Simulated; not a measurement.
# RbPrS2, r2SCAN: a self-consistent calculation at fixed positions

Program: an electronic-structure code (development build), plane waves with its own PAW datasets. The cell is a crystal's, with a point defect. It was generated, and needn't be a real material.

## Input

Lengths are in Å, energies in eV and positions fractional. Keys for the starting density, mixing and convergence are left out.

```yaml
crystal:
  lattice:
    - [2.004113, 3.472178, 0.00117]
    - [-2.005247, 3.472832, 0.001259]
    - [-2.00503, 1.160363, 7.260305]
  atoms:
    - { symbol: Rb, position: [0.001648, 0.995477, 0.998308] }
    - { symbol: Pr, position: [0.488192, 0.007877, 0.509041] }
    - { symbol: S, position: [0.247151, 0.540451, 0.701903] }
    - { symbol: S, position: [0.778678, 0.475825, 0.287968] }
kpoints:
  mp_grid: { grid: [5, 5, 3], shift: [0.0, 0.5, 0.5] }
magnetization:
  spin_polarized: false
scf:
  occupations: { method: fermi_dirac, width: 0.0111 }
  lower_state_search: standard
hamiltonian:
  pseudopotentials: { kind: paw }
  xc: r2scan
basis:
  ecutwfc: 500
```

## Result

- Free energy: -12044.7371 eV per cell, -3011.1843 eV per atom (its zero depends on the PAW datasets)
- Energy extrapolated to zero smearing: -12044.7361 eV per cell
- Valence electrons: 34
- k-points at the start of the run: 38
- Spin: not polarised

Electrons near each atom are the smooth valence density's integral over a sphere (radii in Å: Rb 1.40, Pr 1.40, S 1.32). The spheres may overlap, only waves up to 11 Å⁻¹ are summed, and the values aren't ionic charges.

| Atom | Electrons |
|---|---|
| Rb 1 | 7.53 |
| Pr 2 | 10.46 |
| S 3 | 5.52 |
| S 4 | 5.44 |

Long-wave Fourier components of the smooth valence density, as the integral over the cell of the density times exp(-iG·r), in electrons:

| h k l | d, Å | Re | Im |
|---|---|---|---|
| 0 0 1 | 7.260 | -6.14 | 0.58 |
| 0 0 2 | 3.630 | 6.05 | -1.10 |
| 0 1 1 | 3.430 | -1.20 | 0.89 |
| 1 1 0 | 3.429 | -0.99 | -0.18 |
| 1 0 0 | 3.429 | -1.01 | -0.60 |
| 1 1 1 | 3.309 | 4.85 | 0.57 |
| 0 1 0 | 3.308 | 4.86 | 0.13 |
| 1 0 -1 | 3.308 | 4.81 | 1.45 |
| 0 1 2 | 2.928 | 14.3 | -0.61 |
| 1 0 1 | 2.928 | 14.3 | -0.16 |
| 1 1 -1 | 2.927 | 14.2 | -0.33 |
| 1 1 2 | 2.716 | 0.71 | 0.43 |
| 0 1 -1 | 2.715 | 0.84 | -0.14 |
| 1 0 -2 | 2.715 | 0.78 | -1.31 |

This state isn't known to be the ground state. Spin polarisation was switched off, and a magnetic state may lie much lower.
